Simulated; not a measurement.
# Na5SCoO2, r2SCANh: a self-consistent calculation at fixed positions

Program: an electronic-structure code (development build), plane waves with its own PAW datasets. The cell matches entry 1534561 of the Crystallography Open Database, at 1.009 times its volume per atom.

## Input

Lengths are in Å, energies in eV and positions fractional. Keys for the starting density, mixing and convergence are left out.

```yaml
crystal:
  lattice:
    - [4.61085, 0.0, 0.0]
    - [0.0, 4.61085, 0.0]
    - [0.0, 0.0, 8.07854]
  atoms:
    - { symbol: Na, position: [0.0, 0.0, 0.5] }
    - { symbol: S, position: [0.5, 0.5, 0.5] }
    - { symbol: Na, position: [0.0, 0.5, 0.2558] }
    - { symbol: Na, position: [0.5, 0.0, 0.2558] }
    - { symbol: Na, position: [0.0, 0.5, 0.7442] }
    - { symbol: Na, position: [0.5, 0.0, 0.7442] }
    - { symbol: Co, position: [0.0, 0.0, 0.0] }
    - { symbol: O, position: [0.0, 0.0, 0.2187] }
    - { symbol: O, position: [0.0, 0.0, 0.7813] }
kpoints:
  mp_grid: { grid: [2, 2, 1], shift: [0, 0, 0] }
magnetization:
  spin_polarized: false
scf:
  occupations: { method: fermi_dirac }
hamiltonian:
  pseudopotentials: { kind: paw }
  xc: r2scanh
total_charge: 1
basis:
  ecutwfc: 500
```

## Result

The hybrid ran on the mesh above. Its free energy and density were then corrected to a 4×4×3 mesh, by adding the change that an r2SCAN run showed between the two meshes.

- Free energy: -14623.3612 eV per cell, -1624.8179 eV per atom (its zero depends on the PAW datasets)
- Valence electrons: 79
- k-points at the start of the run: 3
- Spin: not polarised

Electrons near each atom are the smooth valence density's integral over a sphere (radii in Å: Na 1.40, S 1.32, Co 1.39, O 0.95). The spheres may overlap, only waves up to 11 Å⁻¹ are summed, and the values aren't ionic charges.

| Atom | Electrons |
|---|---|
| Na 1 | 8.33 |
| S 2 | 5.19 |
| Na 3 | 8.31 |
| Na 4 | 8.31 |
| Na 5 | 8.31 |
| Na 6 | 8.31 |
| Co 7 | 17.19 |
| O 8 | 5.65 |
| O 9 | 5.65 |

Long-wave Fourier components of the smooth valence density, as its integral over the cell times exp(-iG·r), in electrons:

| h k l | d, Å | Re | Im |
|---|---|---|---|
| 0 0 1 | 8.079 | 3.08 | 0.00 |
| 0 1 0 | 4.611 | 28.7 | 0.00 |
| 1 0 0 | 4.611 | 28.7 | 0.00 |
| 0 0 2 | 4.039 | -13.6 | 0.00 |
| 0 1 1 | 4.005 | 12.8 | 0.00 |
| 0 1 -1 | 4.005 | 12.8 | 0.00 |
| 1 0 1 | 4.005 | 12.8 | 0.00 |
| 1 0 -1 | 4.005 | 12.8 | 0.00 |
| 1 1 0 | 3.260 | 4.86 | 0.00 |
| 1 -1 0 | 3.260 | 4.86 | 0.00 |
| 0 1 2 | 3.038 | 8.14 | 0.00 |
| 0 1 -2 | 3.038 | 8.14 | 0.00 |
| 1 0 2 | 3.038 | 8.14 | 0.00 |
| 1 0 -2 | 3.038 | 8.14 | 0.00 |

This state isn't known to be the ground state.
